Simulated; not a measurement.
# VF3K, HSE06: a self-consistent calculation at fixed positions

Program: an electronic-structure code (development build), plane waves with its own PAW datasets. The cell is strained, with displaced atoms. It was generated, and needn't be a real material.

## Input

Lengths are in Å, energies in eV and positions fractional. Keys for the starting density, mixing and convergence are left out.

```yaml
crystal:
  lattice:
    - [4.119117, -0.000557, 0.012447]
    - [-0.000557, 4.19971, 0.004848]
    - [0.012447, 0.004848, 4.144223]
  atoms:
    - { symbol: V, position: [0.479374, 0.488907, 0.46418], spin: 2.0 }
    - { symbol: F, position: [0.572345, 0.455844, 0.994672], spin: 0.0 }
    - { symbol: F, position: [0.018749, 0.525017, 0.52112], spin: 0.0 }
    - { symbol: F, position: [0.51011, 0.948555, 0.521812], spin: 0.0 }
    - { symbol: K, position: [0.046688, 0.019872, 0.970677], spin: 0.0 }
kpoints:
  mp_grid: { grid: [5, 4, 4], shift: [0, 0, 0] }
magnetization:
  spin_polarized: true
scf:
  occupations: { method: fermi_dirac }
hamiltonian:
  pseudopotentials: { kind: paw }
  xc: hse06
basis:
  ecutwfc: 420
```

## Result

- Free energy: -6880.3585 eV per cell, -1376.0717 eV per atom (its zero depends on the PAW datasets)
- Energy extrapolated to zero smearing: -6880.3585 eV per cell
- Valence electrons: 43
- k-points at the start of the run: 42
- Spin: collinear
- Total spin moment of the cell: about 3.0 μB

Electrons near each atom are the smooth valence density's integral over a sphere (radii in Å: V 1.40, F 0.96, K 1.40). The spheres may overlap, only waves up to 11 Å⁻¹ are summed, and the values aren't ionic charges. The spin moments are the program's own, from other spheres that don't overlap.

| Atom | Electrons | Spin moment, μB |
|---|---|---|
| V 1 | 12.43 | 2.12 |
| F 2 | 6.77 | 0.03 |
| F 3 | 6.79 | 0.03 |
| F 4 | 6.78 | 0.02 |
| K 5 | 7.84 | 0.00 |

Long-wave Fourier components of the smooth valence density, as its integral over the cell times exp(-iG·r), in electrons:

| h k l | d, Å | Re | Im |
|---|---|---|---|
| 0 1 0 | 4.200 | -9.94 | -0.23 |
| 0 0 1 | 4.144 | -9.61 | 0.85 |
| 1 0 0 | 4.119 | -9.44 | -0.71 |
| 0 1 1 | 2.953 | 7.55 | -1.56 |
| 0 1 -1 | 2.946 | 8.15 | -6.75 |
| 1 -1 0 | 2.941 | 6.66 | -2.14 |
| 1 1 0 | 2.940 | 7.45 | -1.25 |
| 1 0 1 | 2.930 | 7.69 | 4.88 |
| 1 0 -1 | 2.913 | 7.73 | -0.15 |
| 1 1 1 | 2.405 | 11.3 | -5.89 |
| 1 -1 1 | 2.401 | 9.75 | -7.91 |
| 1 -1 -1 | 2.396 | 9.47 | -3.88 |
| 1 1 -1 | 2.391 | 9.95 | -1.87 |
| 0 2 0 | 2.100 | 20.2 | 3.58 |

This state isn't known to be the ground state. A hybrid can settle in a wrong state on a partly filled d or f shell, so these values are doubtful.
